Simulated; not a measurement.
# SnOYb3, PBEsol: a self-consistent calculation at fixed positions

Program: an electronic-structure code (development build), plane waves with its own PAW datasets. The cell is strained, with displaced atoms. It was generated, and needn't be a real material.

## Input

Lengths are in Å, energies in eV and positions fractional. Keys for the starting density, mixing and convergence are left out.

```yaml
crystal:
  lattice:
    - [4.834237, 3.1e-05, -1.5e-05]
    - [3.1e-05, 4.834244, 8.0e-06]
    - [-1.5e-05, 8.0e-06, 4.834364]
  atoms:
    - { symbol: Sn, position: [0.975813, 0.00137, 0.015272] }
    - { symbol: O, position: [0.517715, 0.487806, 0.502629] }
    - { symbol: Yb, position: [0.997938, 0.494635, 0.525552] }
    - { symbol: Yb, position: [0.495876, 0.994687, 0.494662] }
    - { symbol: Yb, position: [0.521087, 0.493549, 0.990095] }
kpoints:
  mp_grid: { grid: [4, 4, 4], shift: [0.5, 0.5, 0.5] }
magnetization:
  spin_polarized: false
scf:
  occupations: { method: fermi_dirac }
  lower_state_search: "off"
hamiltonian:
  pseudopotentials: { kind: paw }
  xc: pbesol
basis:
  ecutwfc: 420
```

## Result

- Free energy: -47545.6593 eV per cell, -9509.1319 eV per atom (its zero depends on the PAW datasets)
- Energy extrapolated to zero smearing: -47545.5920 eV per cell
- Valence electrons: 92
- k-points at the start of the run: 32
- Spin: not polarised

Electrons near each atom are the smooth valence density's integral over a sphere (radii in Å: Sn 1.40, O 0.95, Yb 1.40). The spheres may overlap, only waves up to 11 Å⁻¹ are summed, and the values aren't ionic charges.

| Atom | Electrons |
|---|---|
| Sn 1 | 12.31 |
| O 2 | 5.64 |
| Yb 3 | 22.13 |
| Yb 4 | 22.12 |
| Yb 5 | 22.13 |

Long-wave Fourier components of the smooth valence density, as its integral over the cell times exp(-iG·r), in electrons:

| h k l | d, Å | Re | Im |
|---|---|---|---|
| 0 0 1 | 4.834 | -14.2 | 2.85 |
| 0 1 0 | 4.834 | -14.4 | -1.34 |
| 1 0 0 | 4.834 | -14.3 | 4.73 |
| 1 0 -1 | 3.418 | -3.47 | 2.01 |
| 0 1 1 | 3.418 | -3.84 | -5.90 |
| 0 1 -1 | 3.418 | -4.15 | 5.05 |
| 1 0 1 | 3.418 | -3.62 | 4.78 |
| 1 1 0 | 3.418 | -3.89 | -2.37 |
| 1 -1 0 | 3.418 | -4.23 | -2.00 |
| 1 1 -1 | 2.791 | 49.8 | 3.10 |
| 1 1 1 | 2.791 | 50.4 | -0.22 |
| 1 -1 -1 | 2.791 | 49.7 | 0.54 |
| 1 -1 1 | 2.791 | 50.3 | -2.81 |
| 0 0 2 | 2.417 | 52.0 | -3.15 |

This state isn't known to be the ground state.
